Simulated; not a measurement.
# Sr2MoMgO6, RPBE: a self-consistent calculation at fixed positions

Program: an electronic-structure code (development build), plane waves with its own PAW datasets. The cell is strained, with displaced atoms. It was generated, and needn't be a real material.

## Input

Lengths are in Å, energies in eV and positions fractional. Keys for the starting density, mixing and convergence are left out.

```yaml
crystal:
  lattice:
    - [0.21345, 5.670725, 0.092977]
    - [5.643082, 0.213096, 0.149146]
    - [2.820212, 2.875051, -3.884165]
  atoms:
    - { symbol: Sr, position: [0.248456, 0.751451, 0.503917] }
    - { symbol: Sr, position: [0.755881, 0.248206, 0.493678] }
    - { symbol: Mo, position: [0.001763, 0.003326, 0.0012] }
    - { symbol: Mg, position: [0.504571, 0.498881, 0.993866] }
    - { symbol: O, position: [0.250439, 0.231896, 0.509737] }
    - { symbol: O, position: [0.74198, 0.76056, 0.496081] }
    - { symbol: O, position: [0.209816, 0.264205, 0.007736] }
    - { symbol: O, position: [0.793161, 0.738474, 0.991724] }
    - { symbol: O, position: [0.274044, 0.79006, 0.977806] }
    - { symbol: O, position: [0.730521, 0.206426, 0.015673] }
kpoints:
  mp_grid: { grid: [4, 4, 5], shift: [0.0, 0.0, 0.0] }
magnetization:
  spin_polarized: false
scf:
  occupations: { method: cold, width: 0.0568 }
  lower_state_search: "off"
hamiltonian:
  pseudopotentials: { kind: paw }
  xc: rpbe
basis:
  ecutwfc: 420
```

## Result

- Free energy: -17417.3735 eV per cell, -1741.7373 eV per atom (its zero depends on the PAW datasets)
- Energy extrapolated to zero smearing: -17417.3735 eV per cell
- Valence electrons: 80
- k-points at the start of the run: 42
- Spin: not polarised

Electrons near each atom are the smooth valence density's integral over a sphere (radii in Å: Sr 1.40, Mo 1.40, Mg 1.40, O 0.95). The spheres may overlap, only waves up to 11 Å⁻¹ are summed, and the values aren't ionic charges.

| Atom | Electrons |
|---|---|
| Sr 1 | 8.02 |
| Sr 2 | 8.02 |
| Mo 3 | 13.64 |
| Mg 4 | 9.76 |
| O 5 | 5.72 |
| O 6 | 5.72 |
| O 7 | 5.71 |
| O 8 | 5.70 |
| O 9 | 5.76 |
| O 10 | 5.79 |

Long-wave Fourier components of the smooth valence density, as its integral over the cell times exp(-iG·r), in electrons:

| h k l | d, Å | Re | Im |
|---|---|---|---|
| 0 1 0 | 4.717 | 5.15 | -0.17 |
| 1 0 0 | 4.686 | 3.44 | 0.11 |
| 1 0 1 | 4.554 | 4.92 | -0.28 |
| 0 1 1 | 4.494 | 0.94 | -0.58 |
| 1 1 1 | 4.145 | 15.3 | 0.47 |
| 0 0 1 | 4.000 | 15.4 | 0.57 |
| 1 -1 0 | 3.849 | 14.9 | 0.24 |
| 1 1 0 | 2.969 | 14.0 | -0.81 |
| 2 0 1 | 2.828 | 14.9 | -0.05 |
| 0 2 1 | 2.813 | 14.6 | 0.14 |
| 1 1 2 | 2.796 | 13.5 | 0.43 |
| 1 -1 1 | 2.794 | 13.7 | 0.18 |
| 1 -1 -1 | 2.753 | 12.8 | -0.37 |
| 2 1 1 | 2.516 | -6.82 | -0.17 |

This state isn't known to be the ground state.
